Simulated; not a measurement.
# NiTi, r2SCAN: a self-consistent calculation at fixed positions

Program: an electronic-structure code (development build), plane waves with its own PAW datasets. The cell is a known structure type with other elements put in, at an estimated volume. It was generated, and needn't be a real material.

## Input

Lengths are in Å, energies in eV and positions fractional. Keys for the starting density, mixing and convergence are left out.

```yaml
crystal:
  lattice:
    - [2.9492, 0.0, 0.0]
    - [0.0, 2.9492, 0.0]
    - [0.0, 0.0, 2.9492]
  atoms:
    - { symbol: Ni, position: [0.0, 0.0, 0.0] }
    - { symbol: Ti, position: [0.5, 0.5, 0.5] }
kpoints:
  mp_grid: { grid: [6, 6, 6], shift: [0.5, 0.5, 0.5] }
magnetization:
  spin_polarized: false
scf:
  occupations: { method: methfessel_paxton, width: 0.0537 }
  lower_state_search: "off"
hamiltonian:
  pseudopotentials: { kind: paw }
  xc: r2scan
basis:
  ecutwfc: 500
```

## Result

- Free energy: -8350.3383 eV per cell, -4175.1692 eV per atom (its zero depends on the PAW datasets)
- Energy extrapolated to zero smearing: -8350.3380 eV per cell
- Valence electrons: 30
- k-points at the start of the run: 10
- Spin: not polarised

Electrons near each atom are the smooth valence density's integral over a sphere (radii in Å: Ni 1.38, Ti 1.40). The spheres may overlap, only waves up to 11 Å⁻¹ are summed, and the values aren't ionic charges.

| Atom | Electrons |
|---|---|
| Ni 1 | 18.02 |
| Ti 2 | 11.27 |

Long-wave Fourier components of the smooth valence density, as its integral over the cell times exp(-iG·r), in electrons:

| h k l | d, Å | Re | Im |
|---|---|---|---|
| 0 0 1 | 2.949 | 6.38 | 0.00 |
| 0 1 0 | 2.949 | 6.38 | 0.00 |
| 1 0 0 | 2.949 | 6.38 | 0.00 |
| 0 1 1 | 2.085 | 15.8 | 0.00 |
| 0 1 -1 | 2.085 | 15.8 | 0.00 |
| 1 0 1 | 2.085 | 15.8 | 0.00 |
| 1 0 -1 | 2.085 | 15.8 | 0.00 |
| 1 1 0 | 2.085 | 15.8 | 0.00 |
| 1 -1 0 | 2.085 | 15.8 | 0.00 |
| 1 1 1 | 1.703 | 5.13 | 0.00 |
| 1 1 -1 | 1.703 | 5.13 | 0.00 |
| 1 -1 1 | 1.703 | 5.13 | 0.00 |
| 1 -1 -1 | 1.703 | 5.13 | 0.00 |
| 0 0 2 | 1.475 | 10.5 | 0.00 |

This state isn't known to be the ground state.
